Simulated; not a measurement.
# Bi2V2O8, PBE +U: a self-consistent calculation at fixed positions

Program: an electronic-structure code (development build), plane waves with its own PAW datasets. The cell matches entry 9013436 of the Crystallography Open Database, at 1.037 times its volume per atom.

## Input

Lengths are in Å, energies in eV and positions fractional. Keys for the starting density, mixing and convergence are left out.

```yaml
crystal:
  lattice:
    - [-2.6569824, 2.57322729, 5.92496]
    - [2.6569824, -2.57322729, 5.92496]
    - [2.62159349, 2.57322729, -5.92496]
  atoms:
    - { symbol: Bi, position: [0.8863, 0.6363, 0.25] }
    - { symbol: Bi, position: [0.1137, 0.3637, 0.75] }
    - { symbol: V, position: [0.389, 0.139, 0.25] }
    - { symbol: V, position: [0.611, 0.861, 0.75] }
    - { symbol: O, position: [0.7201, 0.3617, 0.6612] }
    - { symbol: O, position: [0.2005, 0.0589, 0.8388] }
    - { symbol: O, position: [0.2799, 0.6383, 0.3388] }
    - { symbol: O, position: [0.7995, 0.9411, 0.1612] }
    - { symbol: O, position: [0.8287, 0.7108, 0.6433] }
    - { symbol: O, position: [0.5675, 0.1854, 0.8567] }
    - { symbol: O, position: [0.1713, 0.2892, 0.3567] }
    - { symbol: O, position: [0.4325, 0.8146, 0.1433] }
kpoints:
  mp_grid: { grid: [4, 4, 5], shift: [0.5, 0.0, 0.0] }
magnetization:
  spin_polarized: false
scf:
  occupations: { method: fermi_dirac }
hamiltonian:
  pseudopotentials: { kind: paw }
  xc: pbe
  hubbard:
    projectors: all-electron-ortho-atomic
    sites: [{ species: V, l: d, u_eff: 5.22 }, { species: O, l: p, u_eff: 1.1 }]
basis:
  ecutwfc: 420
```

## Result

- Free energy: -35145.4208 eV per cell, -2928.7851 eV per atom (its zero depends on the PAW datasets)
- Energy extrapolated to zero smearing: -35145.4208 eV per cell
- Valence electrons: 104
- k-points at the start of the run: 40
- Spin: not polarised

Electrons near each atom are the smooth valence density's integral over a sphere (radii in Å: Bi 1.40, V 1.40, O 0.95). The spheres may overlap, only waves up to 11 Å⁻¹ are summed, and the values aren't ionic charges.

| Atom | Electrons |
|---|---|
| Bi 1 | 12.49 |
| Bi 2 | 12.49 |
| V 3 | 14.00 |
| V 4 | 14.00 |
| O 5 | 5.74 |
| O 6 | 5.74 |
| O 7 | 5.74 |
| O 8 | 5.74 |
| O 9 | 5.65 |
| O 10 | 5.65 |
| O 11 | 5.65 |
| O 12 | 5.65 |

Eigenvalues of the Hubbard occupation matrices (for one spin):

- V 3 3d: 0.26 0.28 0.32 0.35 0.36
- V 4 3d: 0.26 0.28 0.32 0.35 0.36
- O 5 2p: 0.79 0.82 0.88
- O 6 2p: 0.79 0.82 0.88
- O 7 2p: 0.79 0.82 0.88
- O 8 2p: 0.79 0.82 0.88
- O 9 2p: 0.76 0.81 0.85
- O 10 2p: 0.76 0.81 0.85
- O 11 2p: 0.76 0.81 0.85
- O 12 2p: 0.76 0.81 0.85

Long-wave Fourier components of the smooth valence density, as its integral over the cell times exp(-iG·r), in electrons:

| h k l | d, Å | Re | Im |
|---|---|---|---|
| 1 1 -1 | 5.925 | -9.05 | 0.00 |
| 1 0 -1 | 4.822 | 3.61 | 0.00 |
| 0 1 0 | 4.822 | 3.61 | 0.00 |
| 0 1 -1 | 4.721 | 2.65 | 0.00 |
| 1 0 0 | 4.721 | -2.65 | 0.00 |
| 2 1 -2 | 3.163 | -7.22 | 0.00 |
| 1 2 -1 | 3.163 | -7.22 | 0.00 |
| 2 0 -1 | 3.137 | -31.8 | 0.00 |
| 0 2 -1 | 3.137 | 31.8 | 0.00 |
| 1 2 -2 | 3.133 | 10.8 | 0.00 |
| 2 1 -1 | 3.133 | -10.8 | 0.00 |
| 1 1 -2 | 3.121 | 33.7 | 0.00 |
| 1 1 0 | 3.121 | -33.7 | 0.00 |
| 2 2 -2 | 2.962 | -15.6 | 0.00 |

This state isn't known to be the ground state.
